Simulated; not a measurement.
# Li4H4Rh, PBEsol: a self-consistent calculation at fixed positions

Program: an electronic-structure code (development build), plane waves with its own PAW datasets. The cell matches entry 4344313 of the Crystallography Open Database, at 1.007 times its volume per atom.

## Input

Lengths are in Å, energies in eV and positions fractional. Keys for the starting density, mixing and convergence are left out.

```yaml
crystal:
  lattice:
    - [0.0, 0.0, 4.122239]
    - [3.176119, -3.176119, 2.06112]
    - [3.176119, 3.176119, -2.06112]
  atoms:
    - { symbol: Li, position: [0.211, 0.184, 0.606] }
    - { symbol: Li, position: [0.395, 0.394, 0.184] }
    - { symbol: Li, position: [0.789, 0.816, 0.394] }
    - { symbol: Li, position: [0.605, 0.606, 0.816] }
    - { symbol: H, position: [0.292, 0.774, 0.358] }
    - { symbol: H, position: [0.066, 0.642, 0.774] }
    - { symbol: H, position: [0.708, 0.226, 0.642] }
    - { symbol: H, position: [0.934, 0.358, 0.226] }
    - { symbol: Rh, position: [0.0, 0.0, 0.0] }
kpoints:
  mp_grid: { grid: [5, 4, 4], shift: [0.0, 0.0, 0.0] }
magnetization:
  spin_polarized: false
scf:
  occupations: { method: fermi_dirac }
  lower_state_search: "off"
hamiltonian:
  pseudopotentials: { kind: paw }
  xc: pbesol
total_charge: 2
basis:
  ecutwfc: 420
```

## Result

- Free energy: -7225.4020 eV per cell, -802.8224 eV per atom (its zero depends on the PAW datasets)
- Energy extrapolated to zero smearing: -7225.3213 eV per cell
- Valence electrons: 31
- k-points at the start of the run: 42
- Spin: not polarised

Electrons near each atom are the smooth valence density's integral over a sphere (radii in Å: Li 1.40, H 0.66, Rh 1.40). The spheres may overlap, only waves up to 11 Å⁻¹ are summed, and the values aren't ionic charges.

| Atom | Electrons |
|---|---|
| Li 1 | 2.63 |
| Li 2 | 2.63 |
| Li 3 | 2.63 |
| Li 4 | 2.63 |
| H 5 | 0.59 |
| H 6 | 0.59 |
| H 7 | 0.59 |
| H 8 | 0.59 |
| Rh 9 | 15.79 |

Long-wave Fourier components of the smooth valence density, as its integral over the cell times exp(-iG·r), in electrons:

| h k l | d, Å | Re | Im |
|---|---|---|---|
| 0 0 1 | 4.492 | 11.0 | 0.00 |
| 0 1 0 | 4.492 | 11.0 | 0.00 |
| 1 0 0 | 3.458 | 10.7 | 0.00 |
| 1 0 -1 | 3.458 | 10.7 | 0.00 |
| 1 1 0 | 3.458 | 10.7 | 0.00 |
| 1 1 -1 | 3.458 | 10.7 | 0.00 |
| 0 1 -1 | 3.176 | 8.23 | 0.00 |
| 0 1 1 | 3.176 | 8.23 | 0.00 |
| 1 0 1 | 2.339 | 6.51 | 0.00 |
| 1 1 1 | 2.339 | 12.7 | 0.00 |
| 1 -1 0 | 2.339 | 12.7 | 0.00 |
| 1 0 -2 | 2.339 | 12.7 | 0.00 |
| 1 1 -2 | 2.339 | 6.51 | 0.00 |
| 1 2 -1 | 2.339 | 12.7 | 0.00 |

This state isn't known to be the ground state.
